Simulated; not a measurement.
# SmSn2In2, r2SCAN: a self-consistent calculation at fixed positions

Program: an electronic-structure code (development build), plane waves with its own PAW datasets. The cell is a known structure type with other elements put in, then strained and with its atoms displaced. It was generated, and needn't be a real material.

## Input

Lengths are in Å, energies in eV and positions fractional. Keys for the starting density, mixing and convergence are left out.

```yaml
crystal:
  lattice:
    - [4.779975, -0.023424, 0.037223]
    - [-2.410273, 4.149982, -0.032104]
    - [0.059555, -0.024928, 7.653897]
  atoms:
    - { symbol: Sm, position: [0.980827, 0.021652, 0.01382] }
    - { symbol: Sn, position: [0.328622, 0.656445, 0.635826] }
    - { symbol: Sn, position: [0.662566, 0.33229, 0.363749] }
    - { symbol: In, position: [0.303206, 0.644324, 0.261358] }
    - { symbol: In, position: [0.682077, 0.356296, 0.729302] }
kpoints:
  mp_grid: { grid: [5, 4, 3], shift: [0.0, 0.5, 0.0] }
magnetization:
  spin_polarized: false
scf:
  occupations: { method: fermi_dirac, width: 0.0303 }
  lower_state_search: standard
hamiltonian:
  pseudopotentials: { kind: paw }
  xc: r2scan
basis:
  ecutwfc: 500
```

## Result

- Free energy: -31554.6810 eV per cell, -6310.9362 eV per atom (its zero depends on the PAW datasets)
- Energy extrapolated to zero smearing: -31554.6728 eV per cell
- Valence electrons: 70
- k-points at the start of the run: 30
- Spin: not polarised

Electrons near each atom are the smooth valence density's integral over a sphere (radii in Å: Sm 1.40, Sn 1.40, In 1.40). The spheres may overlap, only waves up to 11 Å⁻¹ are summed, and the values aren't ionic charges.

| Atom | Electrons |
|---|---|
| Sm 1 | 13.61 |
| Sn 2 | 12.28 |
| Sn 3 | 12.29 |
| In 4 | 11.63 |
| In 5 | 11.62 |

Long-wave Fourier components of the smooth valence density, as its integral over the cell times exp(-iG·r), in electrons:

| h k l | d, Å | Re | Im |
|---|---|---|---|
| 0 0 1 | 7.653 | -4.87 | -1.32 |
| 1 -1 0 | 4.156 | -8.63 | 2.46 |
| 0 1 0 | 4.138 | -11.6 | -1.87 |
| 1 0 0 | 4.122 | -6.28 | 0.72 |
| 0 0 2 | 3.826 | -10.2 | -2.90 |
| 1 -1 1 | 3.678 | 19.5 | 3.04 |
| 0 1 -1 | 3.650 | 16.1 | 0.53 |
| 1 0 1 | 3.644 | 13.1 | -0.31 |
| 0 1 1 | 3.630 | 19.1 | -2.04 |
| 1 -1 -1 | 3.627 | 13.7 | 3.01 |
| 1 0 -1 | 3.613 | 20.6 | 2.20 |
| 1 -1 2 | 2.839 | 27.3 | 1.06 |
| 1 0 2 | 2.819 | 3.78 | 0.00 |
| 0 1 -2 | 2.818 | 7.16 | -0.72 |

This state isn't known to be the ground state.
